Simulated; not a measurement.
# O4Bi2K2, a composed functional: a self-consistent calculation at fixed positions

Program: an electronic-structure code (development build), plane waves with its own PAW datasets. The cell is strained, with displaced atoms. It was generated, and needn't be a real material.

## Input

Lengths are in Å, energies in eV and positions fractional. Keys for the starting density, mixing and convergence are left out.

```yaml
crystal:
  lattice:
    - [3.827575, 3.81651, 0.113909]
    - [3.938768, -3.926689, 0.036788]
    - [3.296499, -0.095931, -4.731866]
  atoms:
    - { symbol: O, position: [0.532817, 0.899404, 0.725938] }
    - { symbol: O, position: [0.092916, 0.462835, 0.78362] }
    - { symbol: O, position: [0.462089, 0.094797, 0.267377] }
    - { symbol: O, position: [0.907813, 0.532098, 0.235379] }
    - { symbol: Bi, position: [0.14098, 0.852864, 0.753106] }
    - { symbol: Bi, position: [0.855753, 0.139786, 0.251914] }
    - { symbol: K, position: [0.617773, 0.378946, 0.752391] }
    - { symbol: K, position: [0.379131, 0.623811, 0.244728] }
kpoints:
  mp_grid: { grid: [2, 2, 3], shift: [0, 0, 0] }
magnetization:
  spin_polarized: false
scf:
  occupations: { method: methfessel_paxton, width: 0.0122 }
hamiltonian:
  pseudopotentials: { kind: paw }
  xc:
    exchange: pbe
    correlation: pbe
    exx: { coeff: 0.241, omega: 0.192 }
basis:
  ecutwfc: 420
```

## Result

The hybrid ran on the mesh above. Its free energy and density were then corrected to a 4×4×4 mesh, by adding the change that a PBE run showed between the two meshes.

- Free energy: -30145.5860 eV per cell, -3768.1982 eV per atom (its zero depends on the PAW datasets)
- Valence electrons: 72
- k-points at the start of the run: 8
- Spin: not polarised

Electrons near each atom are the smooth valence density's integral over a sphere (radii in Å: O 0.95, Bi 1.40, K 1.40). The spheres may overlap, only waves up to 11 Å⁻¹ are summed, and the values aren't ionic charges.

| Atom | Electrons |
|---|---|
| O 1 | 5.68 |
| O 2 | 5.66 |
| O 3 | 5.66 |
| O 4 | 5.64 |
| Bi 5 | 12.82 |
| Bi 6 | 12.77 |
| K 7 | 7.94 |
| K 8 | 7.93 |

Long-wave Fourier components of the smooth valence density, as the integral over the cell of the density times exp(-iG·r), in electrons:

| h k l | d, Å | Re | Im |
|---|---|---|---|
| 0 1 0 | 4.988 | 2.19 | 0.40 |
| 1 0 0 | 4.929 | 2.30 | -0.15 |
| 0 0 1 | 4.794 | 0.64 | -0.14 |
| 0 1 1 | 4.627 | -14.5 | -0.44 |
| 1 0 1 | 4.476 | 13.6 | -0.76 |
| 1 -1 0 | 3.870 | -17.8 | 0.21 |
| 1 1 1 | 3.844 | 0.06 | 0.55 |
| 1 1 0 | 3.229 | 9.69 | 0.15 |
| 1 -1 -1 | 3.042 | -12.6 | -0.09 |
| 1 -1 1 | 2.981 | 12.0 | 0.31 |
| 1 0 -1 | 2.894 | -5.88 | -0.53 |
| 0 1 -1 | 2.878 | 5.77 | 0.33 |
| 1 1 2 | 2.812 | -10.6 | -0.40 |
| 0 2 1 | 2.771 | -34.3 | -0.76 |

This state isn't known to be the ground state.
